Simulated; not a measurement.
# Ir4Cm2, PBE: a self-consistent calculation at fixed positions

Program: an electronic-structure code (development build), plane waves with its own PAW datasets. The cell is strained, with displaced atoms. It was generated, and needn't be a real material.

## Input

Lengths are in Å, energies in eV and positions fractional. Keys for the starting density, mixing and convergence are left out.

```yaml
crystal:
  lattice:
    - [0.052797, 3.840543, 3.828191]
    - [3.853688, -0.028474, 3.909462]
    - [3.8157, 3.883826, 0.009513]
  atoms:
    - { symbol: Ir, position: [0.690565, 0.606616, 0.58309] }
    - { symbol: Ir, position: [0.128285, 0.675648, 0.574615] }
    - { symbol: Ir, position: [0.645855, 0.626235, 0.14137] }
    - { symbol: Ir, position: [0.568908, 0.142472, 0.665632] }
    - { symbol: Cm, position: [0.967115, 0.004132, 0.0737] }
    - { symbol: Cm, position: [0.258206, 0.261029, 0.209812] }
kpoints:
  mp_grid: { grid: [4, 4, 4], shift: [0.5, 0.5, 0.0] }
magnetization:
  spin_polarized: false
scf:
  occupations: { method: fermi_dirac }
  lower_state_search: "off"
hamiltonian:
  pseudopotentials: { kind: paw }
  xc: pbe
basis:
  ecutwfc: 420
```

## Result

- Free energy: -80124.6624 eV per cell, -13354.1104 eV per atom (its zero depends on the PAW datasets)
- Energy extrapolated to zero smearing: -80124.1441 eV per cell
- Valence electrons: 104
- k-points at the start of the run: 32
- Spin: not polarised

Electrons near each atom are the smooth valence density's integral over a sphere (radii in Å: Ir 1.40, Cm 1.40). The spheres may overlap, only waves up to 11 Å⁻¹ are summed, and the values aren't ionic charges.

| Atom | Electrons |
|---|---|
| Ir 1 | 16.07 |
| Ir 2 | 16.06 |
| Ir 3 | 16.07 |
| Ir 4 | 15.97 |
| Cm 5 | 15.65 |
| Cm 6 | 15.61 |

Long-wave Fourier components of the smooth valence density, as its integral over the cell times exp(-iG·r), in electrons:

| h k l | d, Å | Re | Im |
|---|---|---|---|
| 0 1 0 | 4.501 | -5.01 | 5.59 |
| 1 1 1 | 4.458 | -9.73 | -6.76 |
| 0 0 1 | 4.442 | -6.46 | -4.97 |
| 1 0 0 | 4.376 | -3.43 | 8.25 |
| 1 0 1 | 3.876 | -1.51 | -6.16 |
| 1 1 0 | 3.863 | -4.25 | 3.20 |
| 0 1 1 | 3.808 | 8.91 | -7.79 |
| 0 1 -1 | 2.762 | 14.3 | -8.04 |
| 1 2 1 | 2.744 | 16.1 | -6.92 |
| 1 1 2 | 2.722 | 14.2 | -1.39 |
| 2 1 1 | 2.711 | 16.6 | 3.99 |
| 1 -1 0 | 2.711 | 16.8 | -10.1 |
| 1 0 -1 | 2.680 | 11.5 | 5.44 |
| 1 2 0 | 2.353 | 17.6 | 21.6 |

This state isn't known to be the ground state.
